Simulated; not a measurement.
# AgNiSe2, a composed functional: a self-consistent calculation at fixed positions

Program: an electronic-structure code (development build), plane waves with its own PAW datasets. The cell is a known structure type with other elements put in, at an estimated volume. It was generated, and needn't be a real material.

## Input

Lengths are in Å, energies in eV and positions fractional. Keys for the starting density, mixing and convergence are left out.

```yaml
crystal:
  lattice:
    - [1.846881, 3.198886, 0.0]
    - [-1.846881, 3.198886, 0.0]
    - [0.0, -2.132591, 7.099276]
  atoms:
    - { symbol: Ag, position: [0.148, 0.148, 0.444] }
    - { symbol: Ni, position: [0.0, 0.0, 0.0], spin: 2.0 }
    - { symbol: Se, position: [0.264, 0.264, 0.792] }
    - { symbol: Se, position: [0.725, 0.725, 0.175] }
kpoints:
  mp_grid: { grid: [6, 6, 3], shift: [0, 0, 0] }
magnetization:
  spin_polarized: true
scf:
  occupations: { method: cold, width: 0.1886 }
hamiltonian:
  pseudopotentials: { kind: paw }
  xc:
    exchange: pbe
    correlation: pbe
    exx: { coeff: 0.13, omega: 0.143 }
basis:
  ecutwfc: 420
```

## Result

- Free energy: -24370.9849 eV per cell, -6092.7462 eV per atom (its zero depends on the PAW datasets)
- Energy extrapolated to zero smearing: -24370.9853 eV per cell
- Valence electrons: 69
- k-points at the start of the run: 34
- Spin: collinear
- Total spin moment of the cell: about 1.1 μB

Electrons near each atom are the smooth valence density's integral over a sphere (radii in Å: Ag 1.40, Ni 1.38, Se 1.40). The spheres may overlap, only waves up to 11 Å⁻¹ are summed, and the values aren't ionic charges. The spin moments are the program's own, from other spheres that don't overlap.

| Atom | Electrons | Spin moment, μB |
|---|---|---|
| Ag 1 | 17.96 | -0.01 |
| Ni 2 | 17.51 | 1.05 |
| Se 3 | 14.97 | -0.05 |
| Se 4 | 15.05 | 0.00 |

Long-wave Fourier components of the smooth valence density, as its integral over the cell times exp(-iG·r), in electrons:

| h k l | d, Å | Re | Im |
|---|---|---|---|
| 0 0 1 | 7.099 | 11.1 | -4.89 |
| 0 0 2 | 3.550 | 7.87 | 5.42 |
| 1 1 -1 | 3.163 | 19.0 | 10.6 |
| 0 1 0 | 3.163 | 19.0 | -10.6 |
| 1 0 0 | 3.163 | 19.0 | -10.6 |
| 0 1 -1 | 3.064 | -11.3 | 13.8 |
| 1 0 -1 | 3.064 | -11.3 | 13.8 |
| 1 1 0 | 3.064 | -11.3 | -13.8 |
| 0 1 1 | 2.742 | 20.9 | 8.93 |
| 1 0 1 | 2.742 | 20.9 | 8.93 |
| 1 1 -2 | 2.742 | 20.9 | -8.92 |
| 0 1 -2 | 2.558 | 0.78 | -9.18 |
| 1 0 -2 | 2.558 | 0.78 | -9.18 |
| 1 1 1 | 2.558 | 0.78 | 9.18 |

This state isn't known to be the ground state.
